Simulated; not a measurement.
# YAsNi, a composed functional: a self-consistent calculation at fixed positions

Program: an electronic-structure code (development build), plane waves with its own PAW datasets. The cell is a known structure type with other elements put in, at an estimated volume. It was generated, and needn't be a real material.

## Input

Lengths are in Å, energies in eV and positions fractional. Keys for the starting density, mixing and convergence are left out.

```yaml
crystal:
  lattice:
    - [0.0, 3.005812, 3.005812]
    - [3.005812, 0.0, 3.005812]
    - [3.005812, 3.005812, 0.0]
  atoms:
    - { symbol: "Y", position: [0.5, 0.5, 0.5] }
    - { symbol: As, position: [0.0, 0.0, 0.0] }
    - { symbol: Ni, position: [0.25, 0.25, 0.25] }
kpoints:
  mp_grid: { grid: [3, 3, 3], shift: [0, 0, 0] }
magnetization:
  spin_polarized: false
scf:
  occupations: { method: methfessel_paxton, width: 0.0527 }
hamiltonian:
  pseudopotentials: { kind: paw }
  xc: { exchange: pbesol, correlation: pbesol, exx: { coeff: 0.107 } }
basis:
  ecutwfc: 420
```

## Result

The hybrid ran on the mesh above. Its free energy and density were then corrected to a 5×5×5 mesh, by adding the change that a PBEsol run showed between the two meshes.

- Free energy: -14432.7764 eV per cell, -4810.9255 eV per atom (its zero depends on the PAW datasets)
- Valence electrons: 44
- k-points at the start of the run: 4
- Spin: not polarised

Electrons near each atom are the smooth valence density's integral over a sphere (radii in Å: Y 1.40, As 1.40, Ni 1.38). The spheres may overlap, only waves up to 11 Å⁻¹ are summed, and the values aren't ionic charges.

| Atom | Electrons |
|---|---|
| Y 1 | 9.14 |
| As 2 | 14.27 |
| Ni 3 | 18.00 |

Long-wave Fourier components of the smooth valence density, as the integral over the cell of the density times exp(-iG·r), in electrons:

| h k l | d, Å | Re | Im |
|---|---|---|---|
| 0 0 1 | 3.471 | 4.85 | -14.6 |
| 0 1 0 | 3.471 | 4.85 | -14.6 |
| 1 0 0 | 3.471 | 4.85 | -14.6 |
| 1 1 1 | 3.471 | 4.85 | 14.6 |
| 0 1 1 | 3.006 | 1.67 | 0.00 |
| 1 0 1 | 3.006 | 1.67 | 0.00 |
| 1 1 0 | 3.006 | 1.67 | 0.00 |
| 0 1 -1 | 2.125 | 21.7 | 0.00 |
| 1 0 -1 | 2.125 | 21.7 | 0.00 |
| 1 1 2 | 2.125 | 21.7 | 0.00 |
| 1 2 1 | 2.125 | 21.7 | 0.00 |
| 1 -1 0 | 2.125 | 21.7 | 0.00 |
| 2 1 1 | 2.125 | 21.7 | 0.00 |
| 0 1 2 | 1.813 | 4.13 | 9.56 |

This state isn't known to be the ground state. Spin polarisation was switched off, and a magnetic state may lie much lower.
